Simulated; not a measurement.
# S4GeHgCu2, r2SCAN +U: a self-consistent calculation at fixed positions

Program: an electronic-structure code (development build), plane waves with its own PAW datasets. The cell matches entry 1532032 of the Crystallography Open Database, at 1.015 times its volume per atom.

## Input

Lengths are in Å, energies in eV and positions fractional. Keys for the starting density, mixing and convergence are left out.

```yaml
crystal:
  lattice:
    - [-2.75730859, 2.75730859, 5.29739114]
    - [2.75730859, -2.75730859, 5.29739114]
    - [2.75730859, 2.75730859, -5.29739114]
  atoms:
    - { symbol: S, position: [0.4, 0.4, 0.5358] }
    - { symbol: S, position: [0.6, 0.1358, 0.0] }
    - { symbol: S, position: [0.8642, 0.8642, 0.4642] }
    - { symbol: S, position: [0.1358, 0.6, 0.0] }
    - { symbol: Ge, position: [0.5, 0.5, 0.0] }
    - { symbol: Hg, position: [0.0, 0.0, 0.0] }
    - { symbol: Cu, position: [0.75, 0.25, 0.5] }
    - { symbol: Cu, position: [0.25, 0.75, 0.5] }
kpoints:
  mp_grid: { grid: [4, 4, 5], shift: [0.5, 0.5, 0.0] }
magnetization:
  spin_polarized: true
scf:
  occupations: { method: fermi_dirac }
hamiltonian:
  pseudopotentials: { kind: paw }
  xc: r2scan
  hubbard:
    projectors: all-electron-ortho-atomic
    sites: [{ species: Cu, l: d, u_eff: 1.09 }]
basis:
  ecutwfc: 500
```

## Result

- Free energy: -35019.2082 eV per cell, -4377.4010 eV per atom (its zero depends on the PAW datasets)
- Energy extrapolated to zero smearing: -35019.2075 eV per cell
- Valence electrons: 96
- k-points at the start of the run: 26
- Spin: collinear, with every site's spin moment under 0.01 μB

Electrons near each atom are the smooth valence density's integral over a sphere (radii in Å: S 1.32, Ge 1.40, Hg 1.40, Cu 1.40). The spheres may overlap, only waves up to 11 Å⁻¹ are summed, and the values aren't ionic charges.

| Atom | Electrons |
|---|---|
| S 1 | 5.44 |
| S 2 | 5.44 |
| S 3 | 5.44 |
| S 4 | 5.44 |
| Ge 5 | 13.18 |
| Hg 6 | 18.69 |
| Cu 7 | 18.75 |
| Cu 8 | 18.75 |

Long-wave Fourier components of the smooth valence density, as its integral over the cell times exp(-iG·r), in electrons:

| h k l | d, Å | Re | Im |
|---|---|---|---|
| 1 1 -1 | 5.297 | -7.27 | 0.00 |
| 0 1 0 | 4.892 | 3.37 | 0.00 |
| 0 1 -1 | 4.892 | 3.37 | 0.00 |
| 1 0 0 | 4.892 | 3.37 | 0.00 |
| 1 0 -1 | 4.892 | 3.37 | 0.00 |
| 0 0 1 | 3.899 | -6.38 | 0.00 |
| 1 -1 0 | 3.899 | -6.38 | 0.00 |
| 0 2 -1 | 3.140 | 52.5 | -11.1 |
| 1 1 0 | 3.140 | 52.5 | 11.1 |
| 1 1 -2 | 3.140 | 52.5 | 11.1 |
| 2 0 -1 | 3.140 | 52.5 | -11.1 |
| 1 2 -2 | 2.974 | 3.89 | 0.00 |
| 1 2 -1 | 2.974 | 3.89 | 0.00 |
| 2 1 -2 | 2.974 | 3.89 | 0.00 |

This state isn't known to be the ground state.
